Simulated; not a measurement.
# I3MgGe, r2SCAN: a self-consistent calculation at fixed positions

Program: an electronic-structure code (development build), plane waves with its own PAW datasets. The cell is a known structure type with other elements put in, at an estimated volume. It was generated, and needn't be a real material.

## Input

Lengths are in Å, energies in eV and positions fractional. Keys for the starting density, mixing and convergence are left out.

```yaml
crystal:
  lattice:
    - [3.918481, 2.262332, 3.316049]
    - [-3.918481, 2.262332, 3.316049]
    - [0.0, -4.524673, 3.316049]
  atoms:
    - { symbol: I, position: [0.50693, 0.99874, 0.50693] }
    - { symbol: I, position: [0.50693, 0.50693, 0.99874] }
    - { symbol: I, position: [0.99874, 0.50693, 0.50693] }
    - { symbol: Mg, position: [0.01, 0.01, 0.01] }
    - { symbol: Ge, position: [0.53943, 0.53943, 0.53943] }
kpoints:
  mp_grid: { grid: [3, 3, 3], shift: [0.0, 0.0, 0.0] }
magnetization:
  spin_polarized: false
scf:
  occupations: { method: fermi_dirac, width: 0.0513 }
  lower_state_search: "off"
hamiltonian:
  pseudopotentials: { kind: paw }
  xc: r2scan
basis:
  ecutwfc: 500
```

## Result

- Free energy: -28813.7057 eV per cell, -5762.7411 eV per atom (its zero depends on the PAW datasets)
- Energy extrapolated to zero smearing: -28813.6903 eV per cell
- Valence electrons: 75
- k-points at the start of the run: 6
- Spin: not polarised

Electrons near each atom are the smooth valence density's integral over a sphere (radii in Å: I 1.40, Mg 1.40, Ge 1.40). The spheres may overlap, only waves up to 11 Å⁻¹ are summed, and the values aren't ionic charges.

| Atom | Electrons |
|---|---|
| I 1 | 15.15 |
| I 2 | 15.15 |
| I 3 | 15.15 |
| Mg 4 | 8.50 |
| Ge 5 | 12.90 |

Long-wave Fourier components of the smooth valence density, as its integral over the cell times exp(-iG·r), in electrons:

| h k l | d, Å | Re | Im |
|---|---|---|---|
| 0 0 1 | 5.606 | -17.7 | 3.81 |
| 0 1 0 | 5.606 | -17.7 | 3.81 |
| 1 0 0 | 5.606 | -17.7 | 3.81 |
| 0 1 1 | 4.012 | 4.88 | -6.38 |
| 1 0 1 | 4.012 | 4.88 | -6.38 |
| 1 1 0 | 4.012 | 4.88 | -6.38 |
| 0 1 -1 | 3.918 | 6.31 | 0.00 |
| 1 0 -1 | 3.918 | 6.31 | 0.00 |
| 1 -1 0 | 3.918 | 6.31 | 0.00 |
| 1 1 1 | 3.316 | 32.4 | 2.88 |
| 1 -1 1 | 3.212 | 29.5 | 1.15 |
| 1 -1 -1 | 3.212 | 29.5 | -1.15 |
| 1 1 -1 | 3.212 | 29.5 | 1.15 |
| 0 0 2 | 2.803 | 43.4 | -6.71 |

This state isn't known to be the ground state.
